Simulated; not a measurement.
# Si2LuCo2, PBE: a self-consistent calculation at fixed positions

Program: an electronic-structure code (development build), plane waves with its own PAW datasets. The cell is a known structure type with other elements put in, at an estimated volume. It was generated, and needn't be a real material.

## Input

Lengths are in Å, energies in eV and positions fractional. Keys for the starting density, mixing and convergence are left out.

```yaml
crystal:
  lattice:
    - [0.0, 3.864712, 0.0]
    - [3.864712, 0.0, 0.0]
    - [1.932356, 1.932356, -4.772333]
  atoms:
    - { symbol: Si, position: [0.377, 0.377, 0.246] }
    - { symbol: Si, position: [0.623, 0.623, 0.754] }
    - { symbol: Lu, position: [0.0, 0.0, 0.0] }
    - { symbol: Co, position: [0.75, 0.25, 0.5] }
    - { symbol: Co, position: [0.25, 0.75, 0.5] }
kpoints:
  mp_grid: { grid: [5, 5, 4], shift: [0.0, 0.0, 0.0] }
magnetization:
  spin_polarized: false
scf:
  occupations: { method: fermi_dirac }
  lower_state_search: "off"
hamiltonian:
  pseudopotentials: { kind: paw }
  xc: pbe
basis:
  ecutwfc: 420
```

## Result

- Free energy: -26260.3888 eV per cell, -5252.0778 eV per atom (its zero depends on the PAW datasets)
- Energy extrapolated to zero smearing: -26260.3394 eV per cell
- Valence electrons: 67
- k-points at the start of the run: 33
- Spin: not polarised

Electrons near each atom are the smooth valence density's integral over a sphere (radii in Å: Si 1.40, Lu 1.40, Co 1.39). The spheres may overlap, only waves up to 11 Å⁻¹ are summed, and the values aren't ionic charges.

| Atom | Electrons |
|---|---|
| Si 1 | 3.91 |
| Si 2 | 3.91 |
| Lu 3 | 22.97 |
| Co 4 | 17.16 |
| Co 5 | 17.16 |

Long-wave Fourier components of the smooth valence density, as its integral over the cell times exp(-iG·r), in electrons:

| h k l | d, Å | Re | Im |
|---|---|---|---|
| 0 0 1 | 4.772 | -8.79 | 0.00 |
| 0 1 0 | 3.582 | 16.5 | 0.00 |
| 0 1 1 | 3.582 | 16.5 | 0.00 |
| 1 0 0 | 3.582 | 16.5 | 0.00 |
| 1 0 1 | 3.582 | 16.5 | 0.00 |
| 1 1 1 | 2.733 | -6.21 | 0.00 |
| 1 -1 0 | 2.733 | -6.21 | 0.00 |
| 0 1 2 | 2.456 | 15.7 | 0.00 |
| 0 1 -1 | 2.456 | 15.7 | 0.00 |
| 1 0 2 | 2.456 | 15.7 | 0.00 |
| 1 0 -1 | 2.456 | 15.7 | 0.00 |
| 0 0 2 | 2.386 | 35.6 | 0.00 |
| 1 1 0 | 2.372 | 36.4 | 0.00 |
| 1 1 2 | 2.372 | 36.4 | 0.00 |

This state isn't known to be the ground state.
